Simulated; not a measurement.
# Mn2Br6Rb2, r2SCAN: a self-consistent calculation at fixed positions

Program: an electronic-structure code (development build), plane waves with its own PAW datasets. The cell is a known structure type with other elements put in, at an estimated volume. It was generated, and needn't be a real material.

## Input

Lengths are in Å, energies in eV and positions fractional. Keys for the starting density, mixing and convergence are left out.

```yaml
crystal:
  lattice:
    - [3.819281, 6.615187, 0.0]
    - [-3.819281, 6.615187, 0.0]
    - [0.0, 0.0, 6.536596]
  atoms:
    - { symbol: Mn, position: [0.0, 0.0, 0.0] }
    - { symbol: Mn, position: [0.0, 0.0, 0.5] }
    - { symbol: Br, position: [0.153, 0.153, 0.25] }
    - { symbol: Br, position: [0.847, 0.306, 0.75] }
    - { symbol: Br, position: [0.694, 0.153, 0.25] }
    - { symbol: Br, position: [0.847, 0.847, 0.75] }
    - { symbol: Br, position: [0.153, 0.694, 0.25] }
    - { symbol: Br, position: [0.306, 0.847, 0.75] }
    - { symbol: Rb, position: [0.3333, 0.3334, 0.75] }
    - { symbol: Rb, position: [0.6666, 0.6667, 0.25] }
kpoints:
  mp_grid: { grid: [3, 3, 3], shift: [0.0, 0.0, 0.0] }
magnetization:
  spin_polarized: false
scf:
  occupations: { method: methfessel_paxton, width: 0.1861 }
  lower_state_search: "off"
hamiltonian:
  pseudopotentials: { kind: paw }
  xc: r2scan
basis:
  ecutwfc: 500
```

## Result

- Free energy: -31129.9181 eV per cell, -3112.9918 eV per atom (its zero depends on the PAW datasets)
- Energy extrapolated to zero smearing: -31129.9144 eV per cell
- Valence electrons: 90
- k-points at the start of the run: 8
- Spin: not polarised

Electrons near each atom are the smooth valence density's integral over a sphere (radii in Å: Mn 1.40, Br 1.40, Rb 1.40). The spheres may overlap, only waves up to 11 Å⁻¹ are summed, and the values aren't ionic charges.

| Atom | Electrons |
|---|---|
| Mn 1 | 14.16 |
| Mn 2 | 14.16 |
| Br 3 | 6.12 |
| Br 4 | 6.12 |
| Br 5 | 6.12 |
| Br 6 | 6.12 |
| Br 7 | 6.12 |
| Br 8 | 6.12 |
| Rb 9 | 7.42 |
| Rb 10 | 7.42 |

Long-wave Fourier components of the smooth valence density, as its integral over the cell times exp(-iG·r), in electrons:

| h k l | d, Å | Re | Im |
|---|---|---|---|
| 0 1 0 | 6.615 | 29.5 | 0.00 |
| 1 0 0 | 6.615 | 29.5 | 0.00 |
| 1 1 0 | 6.615 | 29.5 | 0.00 |
| 0 1 1 | 4.650 | 3.78 | 0.00 |
| 0 1 -1 | 4.650 | -3.78 | 0.00 |
| 1 0 1 | 4.650 | 3.78 | 0.00 |
| 1 0 -1 | 4.650 | -3.78 | 0.00 |
| 1 1 1 | 4.650 | -3.78 | 0.00 |
| 1 1 -1 | 4.650 | 3.78 | 0.00 |
| 1 -1 0 | 3.819 | 26.2 | 0.01 |
| 1 2 0 | 3.819 | 26.2 | 0.00 |
| 2 1 0 | 3.819 | 26.2 | 0.00 |
| 0 2 0 | 3.308 | 7.35 | 0.00 |
| 2 0 0 | 3.308 | 7.35 | 0.00 |

This state isn't known to be the ground state.
